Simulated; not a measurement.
# OC3AlNH8, a composed functional: a self-consistent calculation at fixed positions

Program: an electronic-structure code (development build), plane waves with its own PAW datasets. The system is an isolated atom, molecule or cluster in a periodic box.

## Input

Lengths are in Å, energies in eV and positions fractional. Keys for the starting density, mixing and convergence are left out.

```yaml
crystal:
  lattice:
    - [12.90314, 0.0, 0.0]
    - [0.0, 11.922691, 0.0]
    - [0.0, 0.0, 12.592778]
  atoms:
    - { symbol: O, position: [0.37202232, 0.349785567, 0.430136792] }
    - { symbol: C, position: [0.435496311, 0.421209968, 0.484557592] }
    - { symbol: Al, position: [0.424769733, 0.574112116, 0.426935423] }
    - { symbol: C, position: [0.549468102, 0.38484682, 0.48244197] }
    - { symbol: C, position: [0.614994203, 0.41548937, 0.554695343] }
    - { symbol: "N", position: [0.584170828, 0.483983979, 0.646623012] }
    - { symbol: H, position: [0.306322471, 0.353101793, 0.459607739] }
    - { symbol: H, position: [0.410960171, 0.430080173, 0.567787978] }
    - { symbol: H, position: [0.464141961, 0.598351375, 0.313872092] }
    - { symbol: H, position: [0.3753064, 0.668487456, 0.486688148] }
    - { symbol: H, position: [0.572558369, 0.331512544, 0.414669482] }
    - { symbol: H, position: [0.693677529, 0.387666999, 0.546224291] }
    - { symbol: H, position: [0.564371666, 0.555122235, 0.616682321] }
    - { symbol: H, position: [0.653135724, 0.495875131, 0.686127908] }
kpoints:
  mp_grid: { grid: [1, 1, 1], shift: [0.0, 0.0, 0.0] }
magnetization:
  spin_polarized: false
scf:
  occupations: { method: fixed }
  lower_state_search: "off"
hamiltonian:
  pseudopotentials: { kind: paw }
  xc: { exchange: { pbe: 0.5, rpw86: 0.5 }, correlation: pbesol }
basis:
  ecutwfc: 420
```

## Result

- Free energy: -2390.9001 eV per cell, -170.7786 eV per atom (its zero depends on the PAW datasets)
- Valence electrons: 34
- k-points at the start of the run: 1
- Spin: not polarised

Electrons near each atom are the smooth valence density's integral over a sphere (radii in Å: O 0.95, C 1.06, Al 1.40, N 1.02, H 0.66). The spheres may overlap, only waves up to 11 Å⁻¹ are summed, and the values aren't ionic charges.

| Atom | Electrons |
|---|---|
| O 1 | 6.06 |
| C 2 | 4.80 |
| Al 3 | 2.57 |
| C 4 | 4.69 |
| C 5 | 4.78 |
| N 6 | 5.48 |
| H 7 | 1.17 |
| H 8 | 0.88 |
| H 9 | 0.71 |
| H 10 | 0.73 |
| H 11 | 0.85 |
| H 12 | 0.90 |
| H 13 | 1.08 |
| H 14 | 0.95 |

Long-wave Fourier components of the smooth valence density, as its integral over the cell times exp(-iG·r), in electrons:

| h k l | d, Å | Re | Im |
|---|---|---|---|
| 1 0 0 | 12.903 | -26.6 | -0.68 |
| 0 0 1 | 12.593 | -28.0 | 1.10 |
| 0 1 0 | 11.923 | -26.0 | -11.4 |
| 1 0 1 | 9.012 | 15.5 | 0.75 |
| 1 0 -1 | 9.012 | 28.1 | 2.44 |
| 1 1 0 | 8.757 | 20.0 | 7.20 |
| 1 -1 0 | 8.757 | 21.2 | -9.57 |
| 0 1 1 | 8.658 | 20.3 | 8.03 |
| 0 1 -1 | 8.658 | 21.8 | 13.3 |
| 1 1 1 | 7.189 | -10.5 | -4.15 |
| 1 1 -1 | 7.189 | -21.4 | -11.6 |
| 1 -1 1 | 7.189 | -12.5 | 8.37 |
| 1 -1 -1 | 7.189 | -21.9 | 7.75 |
| 2 0 0 | 6.452 | 10.1 | 0.45 |

This state isn't known to be the ground state.
